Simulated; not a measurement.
# Mg2Cr4O8, a composed functional: a self-consistent calculation at fixed positions

Program: an electronic-structure code (development build), plane waves with its own PAW datasets. The cell matches entry 9006197 of the Crystallography Open Database, at 1.046 times its volume per atom.

## Input

Lengths are in Å, energies in eV and positions fractional. Keys for the starting density, mixing and convergence are left out.

```yaml
crystal:
  lattice:
    - [0.0, 4.230099, 4.230099]
    - [4.230099, 0.0, 4.230099]
    - [4.230099, 4.230099, 0.0]
  atoms:
    - { symbol: Mg, position: [0.125, 0.125, 0.125] }
    - { symbol: Mg, position: [0.875, 0.875, 0.875] }
    - { symbol: Cr, position: [0.5, 0.5, 0.5] }
    - { symbol: Cr, position: [0.0, 0.5, 0.5] }
    - { symbol: Cr, position: [0.5, 0.5, 0.0] }
    - { symbol: Cr, position: [0.5, 0.0, 0.5] }
    - { symbol: O, position: [0.2619, 0.2619, 0.2619] }
    - { symbol: O, position: [0.2857, 0.7381, 0.7381] }
    - { symbol: O, position: [0.2619, 0.2619, 0.7143] }
    - { symbol: O, position: [0.7381, 0.2857, 0.7381] }
    - { symbol: O, position: [0.7143, 0.2619, 0.2619] }
    - { symbol: O, position: [0.7381, 0.7381, 0.7381] }
    - { symbol: O, position: [0.2619, 0.7143, 0.2619] }
    - { symbol: O, position: [0.7381, 0.7381, 0.2857] }
kpoints:
  mp_grid: { grid: [4, 4, 4], shift: [0.0, 0.0, 0.0] }
magnetization:
  spin_polarized: false
scf:
  occupations: { method: fermi_dirac }
  lower_state_search: "off"
hamiltonian:
  pseudopotentials: { kind: paw }
  xc: { exchange: r2scan, correlation: pbe }
basis:
  ecutwfc: 500
```

## Result

- Free energy: -21937.9598 eV per cell, -1566.9971 eV per atom (its zero depends on the PAW datasets)
- Energy extrapolated to zero smearing: -21937.6938 eV per cell
- Valence electrons: 124
- k-points at the start of the run: 8
- Spin: not polarised

Electrons near each atom are the smooth valence density's integral over a sphere (radii in Å: Mg 1.40, Cr 1.40, O 0.95). The spheres may overlap, only waves up to 11 Å⁻¹ are summed, and the values aren't ionic charges.

| Atom | Electrons |
|---|---|
| Mg 1 | 9.58 |
| Mg 2 | 9.58 |
| Cr 3 | 13.90 |
| Cr 4 | 13.90 |
| Cr 5 | 13.90 |
| Cr 6 | 13.90 |
| O 7 | 5.78 |
| O 8 | 5.78 |
| O 9 | 5.78 |
| O 10 | 5.78 |
| O 11 | 5.78 |
| O 12 | 5.78 |
| O 13 | 5.78 |
| O 14 | 5.78 |

Long-wave Fourier components of the smooth valence density, as its integral over the cell times exp(-iG·r), in electrons:

| h k l | d, Å | Re | Im |
|---|---|---|---|
| 0 0 1 | 4.885 | -16.3 | 0.00 |
| 0 1 0 | 4.885 | -16.3 | 0.00 |
| 1 0 0 | 4.885 | -16.3 | 0.00 |
| 1 1 1 | 4.885 | 16.3 | 0.00 |
| 1 2 1 | 2.991 | -14.9 | 0.00 |
| 2 1 1 | 2.991 | -14.9 | 0.00 |
| 0 1 -1 | 2.991 | 14.9 | 0.00 |
| 1 0 -1 | 2.991 | 14.9 | 0.00 |
| 1 1 2 | 2.991 | -14.9 | 0.00 |
| 1 -1 0 | 2.991 | 14.9 | 0.00 |
| 0 1 2 | 2.551 | -24.7 | 0.00 |
| 0 2 1 | 2.551 | -24.7 | 0.00 |
| 1 0 2 | 2.551 | -24.7 | 0.00 |
| 1 1 -1 | 2.551 | 24.7 | 0.00 |

This state isn't known to be the ground state.
